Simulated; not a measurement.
# Pr2Fe2O2As2, PBE: a self-consistent calculation at fixed positions

Program: an electronic-structure code (development build), plane waves with its own PAW datasets. The cell is strained, with displaced atoms. It was generated, and needn't be a real material.

## Input

Lengths are in Å, energies in eV and positions fractional. Keys for the starting density, mixing and convergence are left out.

```yaml
crystal:
  lattice:
    - [3.886005, 0.000346, -0.020583]
    - [0.000346, 3.889554, 0.066199]
    - [-0.044394, 0.14278, 8.622312]
  atoms:
    - { symbol: Pr, position: [0.288585, 0.255066, 0.139156] }
    - { symbol: Pr, position: [0.752553, 0.762152, 0.861759] }
    - { symbol: Fe, position: [0.737025, 0.24928, 0.494526] }
    - { symbol: Fe, position: [0.25569, 0.74885, 0.504499] }
    - { symbol: O, position: [0.745898, 0.273588, 0.995057] }
    - { symbol: O, position: [0.269262, 0.733397, 0.00224] }
    - { symbol: As, position: [0.238298, 0.252137, 0.659295] }
    - { symbol: As, position: [0.756127, 0.727514, 0.340283] }
kpoints:
  mp_grid: { grid: [5, 5, 2], shift: [0.5, 0.0, 0.5] }
magnetization:
  spin_polarized: false
scf:
  occupations: { method: fermi_dirac }
  lower_state_search: "off"
hamiltonian:
  pseudopotentials: { kind: paw }
  xc: pbe
basis:
  ecutwfc: 420
```

## Result

- Free energy: -33685.1995 eV per cell, -4210.6499 eV per atom (its zero depends on the PAW datasets)
- Energy extrapolated to zero smearing: -33684.7560 eV per cell
- Valence electrons: 100
- k-points at the start of the run: 25
- Spin: not polarised

Electrons near each atom are the smooth valence density's integral over a sphere (radii in Å: Pr 1.40, Fe 1.40, O 0.95, As 1.40). The spheres may overlap, only waves up to 11 Å⁻¹ are summed, and the values aren't ionic charges.

| Atom | Electrons |
|---|---|
| Pr 1 | 10.60 |
| Pr 2 | 10.59 |
| Fe 3 | 15.94 |
| Fe 4 | 15.92 |
| O 5 | 5.76 |
| O 6 | 5.75 |
| As 7 | 14.38 |
| As 8 | 14.41 |

Long-wave Fourier components of the smooth valence density, as its integral over the cell times exp(-iG·r), in electrons:

| h k l | d, Å | Re | Im |
|---|---|---|---|
| 0 0 1 | 8.618 | -19.4 | -0.06 |
| 0 0 2 | 4.309 | 24.3 | 0.34 |
| 0 1 0 | 3.888 | -2.78 | -0.11 |
| 1 0 0 | 3.886 | -2.69 | 0.24 |
| 0 1 1 | 3.589 | 7.40 | 1.91 |
| 1 0 -1 | 3.556 | -9.77 | -1.50 |
| 1 0 1 | 3.529 | 7.92 | 1.97 |
| 0 1 -1 | 3.500 | -7.61 | -1.61 |
| 0 1 2 | 2.936 | -27.3 | -0.48 |
| 1 0 -2 | 2.901 | 27.7 | -1.04 |
| 0 0 3 | 2.873 | -3.16 | 0.17 |
| 1 0 2 | 2.871 | -31.9 | 0.95 |
| 0 1 -2 | 2.840 | 25.2 | 0.68 |
| 1 1 0 | 2.749 | 1.65 | 0.27 |

This state isn't known to be the ground state.
